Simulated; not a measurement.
# AgNMn3, r2SCAN: a self-consistent calculation at fixed positions

Program: an electronic-structure code (development build), plane waves with its own PAW datasets. The cell matches entry 1509463 of the Crystallography Open Database, at 0.981 times its volume per atom.

## Input

Lengths are in Å, energies in eV and positions fractional. Keys for the starting density, mixing and convergence are left out.

```yaml
crystal:
  lattice:
    - [3.994243, 0.0, 0.0]
    - [0.0, 3.994243, 0.0]
    - [0.0, 0.0, 3.994243]
  atoms:
    - { symbol: Ag, position: [0.0, 0.0, 0.0] }
    - { symbol: "N", position: [0.5, 0.5, 0.5] }
    - { symbol: Mn, position: [0.0, 0.5, 0.5] }
    - { symbol: Mn, position: [0.5, 0.0, 0.5] }
    - { symbol: Mn, position: [0.5, 0.5, 0.0] }
kpoints:
  mp_grid: { grid: [5, 5, 5], shift: [0.0, 0.0, 0.0] }
magnetization:
  spin_polarized: false
scf:
  occupations: { method: fermi_dirac, width: 0.0221 }
  lower_state_search: "off"
hamiltonian:
  pseudopotentials: { kind: paw }
  xc: r2scan
basis:
  ecutwfc: 500
```

## Result

- Free energy: -19697.6919 eV per cell, -3939.5384 eV per atom (its zero depends on the PAW datasets)
- Energy extrapolated to zero smearing: -19697.6869 eV per cell
- Valence electrons: 69
- k-points at the start of the run: 10
- Spin: not polarised

Electrons near each atom are the smooth valence density's integral over a sphere (radii in Å: Ag 1.40, N 1.02, Mn 1.40). The spheres may overlap, only waves up to 11 Å⁻¹ are summed, and the values aren't ionic charges.

| Atom | Electrons |
|---|---|
| Ag 1 | 18.22 |
| N 2 | 5.06 |
| Mn 3 | 14.68 |
| Mn 4 | 14.68 |
| Mn 5 | 14.68 |

Long-wave Fourier components of the smooth valence density, as its integral over the cell times exp(-iG·r), in electrons:

| h k l | d, Å | Re | Im |
|---|---|---|---|
| 0 0 1 | 3.994 | -0.99 | 0.00 |
| 0 1 0 | 3.994 | -0.99 | 0.00 |
| 1 0 0 | 3.994 | -0.99 | 0.00 |
| 0 1 1 | 2.824 | 5.20 | 0.00 |
| 0 1 -1 | 2.824 | 5.20 | 0.00 |
| 1 0 1 | 2.824 | 5.20 | 0.00 |
| 1 0 -1 | 2.824 | 5.20 | 0.00 |
| 1 1 0 | 2.824 | 5.20 | 0.00 |
| 1 -1 0 | 2.824 | 5.20 | 0.00 |
| 1 1 1 | 2.306 | 32.9 | 0.00 |
| 1 1 -1 | 2.306 | 32.9 | 0.00 |
| 1 -1 1 | 2.306 | 32.9 | 0.00 |
| 1 -1 -1 | 2.306 | 32.9 | 0.00 |
| 0 0 2 | 1.997 | 32.8 | 0.00 |

This state isn't known to be the ground state.
